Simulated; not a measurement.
# CsTa3O10Ca2, r2SCAN: a self-consistent calculation at fixed positions

Program: an electronic-structure code (development build), plane waves with its own PAW datasets. The cell matches entry 1522043 of the Crystallography Open Database, at 1.000 times its volume per atom.

## Input

Lengths are in Å, energies in eV and positions fractional. Keys for the starting density, mixing and convergence are left out.

```yaml
crystal:
  lattice:
    - [3.8659, 0.0, 0.0]
    - [0.0, 3.8659, 0.0]
    - [0.0, 0.0, 15.2538]
  atoms:
    - { symbol: Cs, position: [0.5, 0.5, 0.5] }
    - { symbol: Ta, position: [0.0, 0.0, 0.0] }
    - { symbol: Ta, position: [0.0, 0.0, 0.2788] }
    - { symbol: Ta, position: [0.0, 0.0, 0.7212] }
    - { symbol: O, position: [0.0, 0.5, 0.255] }
    - { symbol: O, position: [0.5, 0.0, 0.255] }
    - { symbol: O, position: [0.0, 0.5, 0.745] }
    - { symbol: O, position: [0.5, 0.0, 0.745] }
    - { symbol: O, position: [0.0, 0.0, 0.125] }
    - { symbol: O, position: [0.0, 0.0, 0.875] }
    - { symbol: O, position: [0.0, 0.0, 0.391] }
    - { symbol: O, position: [0.0, 0.0, 0.609] }
    - { symbol: Ca, position: [0.5, 0.5, 0.146] }
    - { symbol: Ca, position: [0.5, 0.5, 0.854] }
    - { symbol: O, position: [0.0, 0.5, 0.0] }
    - { symbol: O, position: [0.5, 0.0, 0.0] }
kpoints:
  mp_grid: { grid: [5, 5, 2], shift: [0.0, 0.0, 0.0] }
magnetization:
  spin_polarized: false
scf:
  occupations: { method: gaussian, width: 0.0299 }
  lower_state_search: "off"
hamiltonian:
  pseudopotentials: { kind: paw }
  xc: r2scan
basis:
  ecutwfc: 500
```

## Result

- Free energy: -44871.9592 eV per cell, -2804.4974 eV per atom (its zero depends on the PAW datasets)
- Energy extrapolated to zero smearing: -44871.9592 eV per cell
- Valence electrons: 128
- k-points at the start of the run: 12
- Spin: not polarised

Electrons near each atom are the smooth valence density's integral over a sphere (radii in Å: Cs 1.40, Ta 1.40, O 0.95, Ca 1.40). The spheres may overlap, only waves up to 11 Å⁻¹ are summed, and the values aren't ionic charges.

| Atom | Electrons |
|---|---|
| Cs 1 | 6.69 |
| Ta 2 | 12.45 |
| Ta 3 | 12.43 |
| Ta 4 | 12.43 |
| O 5 | 5.87 |
| O 6 | 5.87 |
| O 7 | 5.87 |
| O 8 | 5.87 |
| O 9 | 5.81 |
| O 10 | 5.81 |
| O 11 | 5.85 |
| O 12 | 5.85 |
| Ca 13 | 8.35 |
| Ca 14 | 8.35 |
| O 15 | 5.89 |
| O 16 | 5.89 |

Long-wave Fourier components of the smooth valence density, as its integral over the cell times exp(-iG·r), in electrons:

| h k l | d, Å | Re | Im |
|---|---|---|---|
| 0 0 1 | 15.254 | 21.6 | 0.00 |
| 0 0 2 | 7.627 | -16.3 | 0.00 |
| 0 0 3 | 5.085 | 10.0 | 0.00 |
| 0 1 0 | 3.866 | 27.3 | 0.00 |
| 1 0 0 | 3.866 | 27.3 | 0.00 |
| 0 0 4 | 3.813 | 23.9 | 0.00 |
| 0 1 1 | 3.747 | 0.75 | 0.00 |
| 0 1 -1 | 3.747 | 0.75 | 0.00 |
| 1 0 1 | 3.747 | 0.75 | 0.00 |
| 1 0 -1 | 3.747 | 0.75 | 0.00 |
| 0 1 2 | 3.448 | -4.99 | 0.00 |
| 0 1 -2 | 3.448 | -4.99 | 0.00 |
| 1 0 2 | 3.448 | -4.99 | 0.00 |
| 1 0 -2 | 3.448 | -4.99 | 0.00 |

This state isn't known to be the ground state.
